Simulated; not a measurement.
# Au2Br6Cs2, a composed functional: a self-consistent calculation at fixed positions

Program: an electronic-structure code (development build), plane waves with its own PAW datasets. The cell is strained, with displaced atoms. It was generated, and needn't be a real material.

## Input

Lengths are in Å, energies in eV and positions fractional. Keys for the starting density, mixing and convergence are left out.

```yaml
crystal:
  lattice:
    - [0.066705, 7.801837, -0.006138]
    - [7.62102, 0.066705, 0.114466]
    - [3.760454, 3.938744, -5.509302]
  atoms:
    - { symbol: Au, position: [0.99669, 0.016508, 0.991893] }
    - { symbol: Au, position: [0.503259, 0.499204, 0.99704] }
    - { symbol: Br, position: [0.232268, 0.233883, 0.991049] }
    - { symbol: Br, position: [0.226291, 0.792056, 0.995208] }
    - { symbol: Br, position: [0.785511, 0.774183, 0.98752] }
    - { symbol: Br, position: [0.786635, 0.233188, 0.997658] }
    - { symbol: Br, position: [0.718717, 0.702984, 0.579062] }
    - { symbol: Br, position: [0.295081, 0.294958, 0.41166] }
    - { symbol: Cs, position: [0.74777, 0.244077, 0.52266] }
    - { symbol: Cs, position: [0.243657, 0.738128, 0.510799] }
kpoints:
  mp_grid: { grid: [3, 3, 3], shift: [0.0, 0.5, 0.0] }
magnetization:
  spin_polarized: false
scf:
  occupations: { method: gaussian, width: 0.0221 }
  lower_state_search: "off"
hamiltonian:
  pseudopotentials: { kind: paw }
  xc: { exchange: { rpbe: 0.74, b88: 0.26 }, correlation: lyp }
basis:
  ecutwfc: 420
```

## Result

- Free energy: -54423.5012 eV per cell, -5442.3501 eV per atom (its zero depends on the PAW datasets)
- Energy extrapolated to zero smearing: -54423.5012 eV per cell
- Valence electrons: 98
- k-points at the start of the run: 14
- Spin: not polarised

Electrons near each atom are the smooth valence density's integral over a sphere (radii in Å: Au 1.40, Br 1.40, Cs 1.40). The spheres may overlap, only waves up to 11 Å⁻¹ are summed, and the values aren't ionic charges.

| Atom | Electrons |
|---|---|
| Au 1 | 18.00 |
| Au 2 | 18.01 |
| Br 3 | 6.11 |
| Br 4 | 6.14 |
| Br 5 | 6.09 |
| Br 6 | 6.25 |
| Br 7 | 6.24 |
| Br 8 | 6.26 |
| Cs 9 | 6.68 |
| Cs 10 | 6.68 |

Long-wave Fourier components of the smooth valence density, as its integral over the cell times exp(-iG·r), in electrons:

| h k l | d, Å | Re | Im |
|---|---|---|---|
| 1 0 1 | 6.393 | 0.01 | 1.30 |
| 1 0 0 | 6.381 | 1.46 | 0.61 |
| 0 1 0 | 6.375 | -0.13 | -2.03 |
| 0 1 1 | 6.199 | 1.30 | -1.44 |
| 0 0 1 | 5.562 | 32.3 | 3.14 |
| 1 1 1 | 5.498 | 31.2 | -1.18 |
| 1 -1 0 | 5.404 | 31.2 | 0.69 |
| 1 1 0 | 3.950 | 30.2 | -0.69 |
| 1 -1 1 | 3.920 | 30.3 | 1.12 |
| 2 0 1 | 3.901 | 29.6 | 0.84 |
| 1 1 2 | 3.871 | 29.7 | -1.76 |
| 1 -1 -1 | 3.832 | 29.6 | 0.76 |
| 0 2 1 | 3.809 | 28.9 | -0.44 |
| 0 1 -1 | 3.374 | 7.00 | -2.15 |

This state isn't known to be the ground state.
